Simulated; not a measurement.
# Ga4Na6, PBE: a self-consistent calculation at fixed positions

Program: an electronic-structure code (development build), plane waves with its own PAW datasets. The cell is a known structure type with other elements put in, then strained and with its atoms displaced. It was generated, and needn't be a real material.

## Input

Lengths are in Å, energies in eV and positions fractional. Keys for the starting density, mixing and convergence are left out.

```yaml
crystal:
  lattice:
    - [1.139674, 5.11839, 4.768478]
    - [1.154914, -5.113408, 4.759446]
    - [5.344049, -0.012202, -4.781235]
  atoms:
    - { symbol: Ga, position: [0.470853, 0.039381, 0.145105] }
    - { symbol: Ga, position: [0.963249, 0.566295, 0.377469] }
    - { symbol: Ga, position: [0.547791, 0.970219, 0.88945] }
    - { symbol: Ga, position: [0.043894, 0.399889, 0.594454] }
    - { symbol: Na, position: [0.497893, 0.478234, 0.488718] }
    - { symbol: Na, position: [0.527868, 0.500054, 0.968457] }
    - { symbol: Na, position: [0.747353, 0.970583, 0.540134] }
    - { symbol: Na, position: [0.049913, 0.252544, 0.01027] }
    - { symbol: Na, position: [0.25457, 0.011075, 0.492272] }
    - { symbol: Na, position: [0.964853, 0.748706, 0.980925] }
kpoints:
  mp_grid: { grid: [3, 3, 3], shift: [0.5, 0.5, 0.0] }
magnetization:
  spin_polarized: false
scf:
  occupations: { method: cold, width: 0.0458 }
  lower_state_search: "off"
hamiltonian:
  pseudopotentials: { kind: paw }
  xc: pbe
basis:
  ecutwfc: 420
```

## Result

- Free energy: -24048.0752 eV per cell, -2404.8075 eV per atom (its zero depends on the PAW datasets)
- Energy extrapolated to zero smearing: -24048.0752 eV per cell
- Valence electrons: 106
- k-points at the start of the run: 14
- Spin: not polarised

Electrons near each atom are the smooth valence density's integral over a sphere (radii in Å: Ga 1.40, Na 1.40). The spheres may overlap, only waves up to 11 Å⁻¹ are summed, and the values aren't ionic charges.

| Atom | Electrons |
|---|---|
| Ga 1 | 12.20 |
| Ga 2 | 11.95 |
| Ga 3 | 12.20 |
| Ga 4 | 11.95 |
| Na 5 | 8.20 |
| Na 6 | 8.17 |
| Na 7 | 8.23 |
| Na 8 | 8.22 |
| Na 9 | 8.24 |
| Na 10 | 8.19 |

Long-wave Fourier components of the smooth valence density, as its integral over the cell times exp(-iG·r), in electrons:

| h k l | d, Å | Re | Im |
|---|---|---|---|
| 0 1 0 | 6.599 | 2.55 | -3.09 |
| 1 0 0 | 6.595 | -0.85 | 1.43 |
| 0 0 1 | 6.315 | -1.93 | -0.29 |
| 1 0 -1 | 5.718 | -13.6 | 3.32 |
| 0 1 -1 | 5.702 | 13.8 | 1.29 |
| 1 -1 0 | 5.116 | -15.3 | 0.05 |
| 1 1 -1 | 4.767 | -1.05 | -2.85 |
| 1 1 0 | 4.315 | -33.7 | 0.08 |
| 1 -1 -1 | 3.982 | 16.6 | -6.32 |
| 1 -1 1 | 3.969 | -15.7 | 3.67 |
| 0 1 1 | 3.913 | 14.5 | 3.14 |
| 1 0 1 | 3.906 | -17.6 | 2.48 |
| 2 0 -1 | 3.491 | 11.7 | -1.12 |
| 0 2 -1 | 3.485 | -5.36 | -3.81 |

This state isn't known to be the ground state.
